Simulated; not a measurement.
# Nd4Sb4Au4, a composed functional: a self-consistent calculation at fixed positions

Program: an electronic-structure code (development build), plane waves with its own PAW datasets. The cell is strained, with displaced atoms. It was generated, and needn't be a real material.

## Input

Lengths are in Å, energies in eV and positions fractional. Keys for the starting density, mixing and convergence are left out.

```yaml
crystal:
  lattice:
    - [2.355916, 4.027404, 0.021418]
    - [-4.704622, -0.004168, 0.049254]
    - [-0.1772, 0.191283, 16.975284]
  atoms:
    - { symbol: Nd, position: [0.977826, 0.002289, 0.991171] }
    - { symbol: Nd, position: [0.01852, 0.004728, 0.498348] }
    - { symbol: Sb, position: [0.642416, 0.365446, 0.114736] }
    - { symbol: Sb, position: [0.280354, 0.648482, 0.610533] }
    - { symbol: Sb, position: [0.641662, 0.328129, 0.383823] }
    - { symbol: Sb, position: [0.381735, 0.71984, 0.898597] }
    - { symbol: Au, position: [0.648629, 0.284648, 0.662749] }
    - { symbol: Au, position: [0.345693, 0.694057, 0.150772] }
    - { symbol: Au, position: [0.645347, 0.317349, 0.840265] }
    - { symbol: Au, position: [0.32838, 0.645701, 0.3466] }
    - { symbol: Nd, position: [0.003248, 0.02905, 0.261094] }
    - { symbol: Nd, position: [0.003084, 0.018891, 0.749444] }
kpoints:
  mp_grid: { grid: [5, 5, 1], shift: [0.5, 0.5, 0.5] }
magnetization:
  spin_polarized: false
scf:
  occupations: { method: fermi_dirac, width: 0.1034 }
  lower_state_search: "off"
hamiltonian:
  pseudopotentials: { kind: paw }
  xc: { exchange: pbe, correlation: lda }
basis:
  ecutwfc: 420
```

## Result

- Free energy: -108740.5583 eV per cell, -9061.7132 eV per atom (its zero depends on the PAW datasets)
- Energy extrapolated to zero smearing: -108739.4802 eV per cell
- Valence electrons: 192
- k-points at the start of the run: 13
- Spin: not polarised

Electrons near each atom are the smooth valence density's integral over a sphere (radii in Å: Nd 1.40, Sb 1.40, Au 1.40). The spheres may overlap, only waves up to 11 Å⁻¹ are summed, and the values aren't ionic charges.

| Atom | Electrons |
|---|---|
| Nd 1 | 11.56 |
| Nd 2 | 11.53 |
| Sb 3 | 13.25 |
| Sb 4 | 13.28 |
| Sb 5 | 13.32 |
| Sb 6 | 13.34 |
| Au 7 | 17.98 |
| Au 8 | 17.93 |
| Au 9 | 17.96 |
| Au 10 | 18.01 |
| Nd 11 | 11.54 |
| Nd 12 | 11.56 |

Long-wave Fourier components of the smooth valence density, as its integral over the cell times exp(-iG·r), in electrons:

| h k l | d, Å | Re | Im |
|---|---|---|---|
| 0 0 1 | 16.969 | 0.15 | 0.49 |
| 0 0 2 | 8.485 | -17.7 | 3.03 |
| 0 0 3 | 5.656 | 4.83 | -2.16 |
| 0 0 4 | 4.242 | -46.4 | 1.83 |
| 1 -1 0 | 4.065 | -14.9 | 0.69 |
| 0 1 0 | 4.057 | -8.81 | -3.59 |
| 1 0 0 | 4.024 | -21.2 | -2.89 |
| 0 1 1 | 3.973 | 20.6 | 11.8 |
| 1 -1 -1 | 3.959 | -14.3 | 6.64 |
| 1 -1 1 | 3.947 | 18.0 | -4.79 |
| 1 0 1 | 3.936 | -23.6 | 5.90 |
| 0 1 -1 | 3.920 | -17.2 | -2.01 |
| 1 0 -1 | 3.896 | 10.3 | 4.12 |
| 0 1 2 | 3.703 | 6.74 | 10.7 |

This state isn't known to be the ground state.
